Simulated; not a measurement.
# Lu7Te2Pd2, r2SCAN with spin-orbit coupling: a self-consistent calculation at fixed positions

Program: an electronic-structure code (development build), plane waves with its own PAW datasets. The cell is strained, with displaced atoms. It was generated, and needn't be a real material.

## Input

Lengths are in Å, energies in eV and positions fractional. Keys for the starting density, mixing and convergence are left out.

```yaml
crystal:
  lattice:
    - [-2.017792, 7.5697, 4.707944]
    - [3.828827, -0.045519, -0.011814]
    - [1.839774, 7.505917, -4.678582]
  atoms:
    - { symbol: Lu, position: [0.99897, 0.010757, 0.001746] }
    - { symbol: Te, position: [0.259074, 0.762401, 0.723521] }
    - { symbol: Lu, position: [0.892991, 0.239338, 0.368089] }
    - { symbol: Lu, position: [0.627258, 0.261113, 0.078659] }
    - { symbol: Pd, position: [0.703845, 0.951678, 0.814672] }
    - { symbol: Pd, position: [0.190697, 0.936057, 0.297505] }
    - { symbol: Lu, position: [0.318213, 0.585889, 0.061688] }
    - { symbol: Lu, position: [0.934249, 0.646101, 0.704746] }
    - { symbol: Lu, position: [0.280978, 0.423017, 0.439916] }
    - { symbol: Lu, position: [0.538772, 0.407537, 0.700506] }
    - { symbol: Te, position: [0.643608, 0.65628, 0.330507] }
kpoints:
  mp_grid: { grid: [3, 5, 3], shift: [0.0, 0.0, 0.0] }
magnetization:
  noncollinear: true
  spin_orbit: true
scf:
  occupations: { method: fermi_dirac }
hamiltonian:
  pseudopotentials: { kind: paw_fr }
  xc: r2scan
basis:
  ecutwfc: 500
```

## Result

- Free energy: -130965.0907 eV per cell, -11905.9173 eV per atom (its zero depends on the PAW datasets)
- Energy extrapolated to zero smearing: -130964.9668 eV per cell
- Valence electrons: 243
- k-points at the start of the run: 23
- Spin: spinor wavefunctions, with every site's spin moment under 0.01 μB

Electrons near each atom are the smooth valence density's integral over a sphere (radii in Å: Lu 1.40, Te 1.40, Pd 1.40). The spheres may overlap, only waves up to 11 Å⁻¹ are summed, and the values aren't ionic charges.

| Atom | Electrons |
|---|---|
| Lu 1 | 22.76 |
| Te 2 | 14.33 |
| Lu 3 | 22.77 |
| Lu 4 | 22.88 |
| Pd 5 | 17.51 |
| Pd 6 | 17.56 |
| Lu 7 | 22.93 |
| Lu 8 | 22.96 |
| Lu 9 | 23.03 |
| Lu 10 | 22.87 |
| Te 11 | 14.38 |

Long-wave Fourier components of the smooth valence density, as its integral over the cell times exp(-iG·r), in electrons:

| h k l | d, Å | Re | Im |
|---|---|---|---|
| 1 0 0 | 7.974 | 1.32 | -0.37 |
| 0 0 1 | 7.947 | 6.62 | -0.35 |
| 1 0 1 | 7.536 | -24.0 | 5.30 |
| 1 0 -1 | 4.687 | 10.7 | 13.8 |
| 2 0 1 | 4.435 | 8.87 | 8.74 |
| 1 0 2 | 4.421 | -1.23 | 2.16 |
| 2 0 0 | 3.987 | -12.9 | 0.44 |
| 0 0 2 | 3.974 | -13.5 | 4.31 |
| 2 0 2 | 3.768 | -7.28 | -12.0 |
| 1 -1 0 | 3.731 | 13.5 | 4.80 |
| 0 1 1 | 3.689 | 1.15 | -3.39 |
| 1 -1 -1 | 3.551 | -28.0 | 1.83 |
| 0 1 0 | 3.536 | -21.6 | -4.52 |
| 2 -1 0 | 3.242 | 11.4 | -4.08 |

This state isn't known to be the ground state.
